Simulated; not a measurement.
# GeK2Cl6, PBE: a self-consistent calculation at fixed positions

Program: an electronic-structure code (development build), plane waves with its own PAW datasets. The cell is a known structure type with other elements put in, then strained and with its atoms displaced. It was generated, and needn't be a real material.

## Input

Lengths are in Å, energies in eV and positions fractional. Keys for the starting density, mixing and convergence are left out.

```yaml
crystal:
  lattice:
    - [0.138487, 4.904873, 5.1233]
    - [5.0993, 0.01003, 5.251758]
    - [4.949874, 4.883905, 0.159456]
  atoms:
    - { symbol: Ge, position: [0.050665, 0.979832, 0.981266] }
    - { symbol: K, position: [0.252944, 0.265434, 0.24057] }
    - { symbol: K, position: [0.732872, 0.748286, 0.742603] }
    - { symbol: Cl, position: [0.731444, 0.229917, 0.282381] }
    - { symbol: Cl, position: [0.233125, 0.735271, 0.272044] }
    - { symbol: Cl, position: [0.198393, 0.780459, 0.770065] }
    - { symbol: Cl, position: [0.800198, 0.214412, 0.739859] }
    - { symbol: Cl, position: [0.228417, 0.227237, 0.750946] }
    - { symbol: Cl, position: [0.730652, 0.727496, 0.28113] }
kpoints:
  mp_grid: { grid: [3, 3, 3], shift: [0.5, 0.5, 0.5] }
magnetization:
  spin_polarized: false
scf:
  occupations: { method: fermi_dirac }
  lower_state_search: "off"
hamiltonian:
  pseudopotentials: { kind: paw }
  xc: pbe
basis:
  ecutwfc: 420
```

## Result

- Free energy: -13858.2808 eV per cell, -1539.8090 eV per atom (its zero depends on the PAW datasets)
- Energy extrapolated to zero smearing: -13858.2783 eV per cell
- Valence electrons: 74
- k-points at the start of the run: 14
- Spin: not polarised

Electrons near each atom are the smooth valence density's integral over a sphere (radii in Å: Ge 1.40, K 1.40, Cl 1.28). The spheres may overlap, only waves up to 11 Å⁻¹ are summed, and the values aren't ionic charges.

| Atom | Electrons |
|---|---|
| Ge 1 | 13.11 |
| K 2 | 7.78 |
| K 3 | 7.78 |
| Cl 4 | 6.12 |
| Cl 5 | 6.17 |
| Cl 6 | 6.32 |
| Cl 7 | 6.20 |
| Cl 8 | 6.25 |
| Cl 9 | 6.15 |

Long-wave Fourier components of the smooth valence density, as its integral over the cell times exp(-iG·r), in electrons:

| h k l | d, Å | Re | Im |
|---|---|---|---|
| 1 1 1 | 5.866 | 15.7 | -0.44 |
| 0 1 0 | 5.851 | 14.0 | 1.61 |
| 1 0 0 | 5.659 | 14.2 | -3.39 |
| 0 0 1 | 5.627 | 9.36 | 1.40 |
| 1 1 0 | 5.101 | 8.78 | -2.63 |
| 0 1 1 | 4.949 | 8.51 | 6.58 |
| 1 0 1 | 4.889 | 8.65 | -1.26 |
| 1 2 1 | 3.658 | 13.5 | -0.47 |
| 2 1 1 | 3.541 | 12.6 | -2.60 |
| 0 1 -1 | 3.519 | 13.1 | -3.66 |
| 1 -1 0 | 3.483 | 13.2 | -3.45 |
| 1 1 2 | 3.474 | 12.8 | 3.60 |
| 1 0 -1 | 3.455 | 12.5 | -10.0 |
| 2 2 1 | 3.110 | 8.17 | -2.83 |

This state isn't known to be the ground state.
